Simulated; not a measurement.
# I6Cs2Te, a composed functional: a self-consistent calculation at fixed positions

Program: an electronic-structure code (development build), plane waves with its own PAW datasets. The cell is strained, with displaced atoms. It was generated, and needn't be a real material.

## Input

Lengths are in Å, energies in eV and positions fractional. Keys for the starting density, mixing and convergence are left out.

```yaml
crystal:
  lattice:
    - [0.011285, 5.760032, 5.823086]
    - [5.807979, 0.011986, 5.822385]
    - [5.805357, 5.75671, 0.014608]
  atoms:
    - { symbol: I, position: [0.779888, 0.20222, 0.257696] }
    - { symbol: I, position: [0.272763, 0.734361, 0.231972] }
    - { symbol: I, position: [0.252386, 0.751825, 0.747413] }
    - { symbol: I, position: [0.773967, 0.225521, 0.77499] }
    - { symbol: I, position: [0.268819, 0.26519, 0.73954] }
    - { symbol: I, position: [0.76518, 0.715292, 0.276193] }
    - { symbol: Cs, position: [0.234901, 0.223166, 0.276211] }
    - { symbol: Cs, position: [0.741491, 0.753246, 0.723481] }
    - { symbol: Te, position: [0.018559, 0.97567, 0.975161] }
kpoints:
  mp_grid: { grid: [2, 2, 2], shift: [0, 0, 0] }
magnetization:
  spin_polarized: false
scf:
  occupations: { method: fermi_dirac }
hamiltonian:
  pseudopotentials: { kind: paw }
  xc: { exchange: pbesol, correlation: pbesol, exx: { coeff: 0.235 } }
basis:
  ecutwfc: 420
```

## Result

The hybrid ran on the mesh above. Its free energy and density were then corrected to a 3×3×3 mesh, by adding the change that a PBEsol run showed between the two meshes.

- Free energy: -62899.1097 eV per cell, -6988.7900 eV per atom (its zero depends on the PAW datasets)
- Valence electrons: 136
- k-points at the start of the run: 8
- Spin: not polarised

Electrons near each atom are the smooth valence density's integral over a sphere (radii in Å: I 1.40, Cs 1.40, Te 1.40). The spheres may overlap, only waves up to 11 Å⁻¹ are summed, and the values aren't ionic charges.

| Atom | Electrons |
|---|---|
| I 1 | 15.11 |
| I 2 | 15.11 |
| I 3 | 15.16 |
| I 4 | 15.18 |
| I 5 | 15.05 |
| I 6 | 15.07 |
| Cs 7 | 6.67 |
| Cs 8 | 6.68 |
| Te 9 | 13.98 |

Long-wave Fourier components of the smooth valence density, as the integral over the cell of the density times exp(-iG·r), in electrons:

| h k l | d, Å | Re | Im |
|---|---|---|---|
| 1 1 1 | 6.700 | 17.2 | 2.45 |
| 1 0 0 | 6.682 | 16.5 | -1.87 |
| 0 1 0 | 6.681 | 15.8 | 2.66 |
| 0 0 1 | 6.677 | 11.1 | 1.99 |
| 1 1 0 | 5.815 | 30.1 | 0.55 |
| 0 1 1 | 5.801 | 29.1 | 2.77 |
| 1 0 1 | 5.752 | 29.5 | -3.49 |
| 1 2 1 | 4.112 | -4.03 | 4.74 |
| 1 0 -1 | 4.102 | -5.02 | -1.95 |
| 2 1 1 | 4.095 | -3.52 | 10.9 |
| 1 1 2 | 4.088 | -4.84 | 2.98 |
| 0 1 -1 | 4.084 | -3.81 | -1.77 |
| 1 -1 0 | 4.082 | -2.97 | 5.56 |
| 2 2 1 | 3.508 | 20.0 | 1.83 |

This state isn't known to be the ground state.
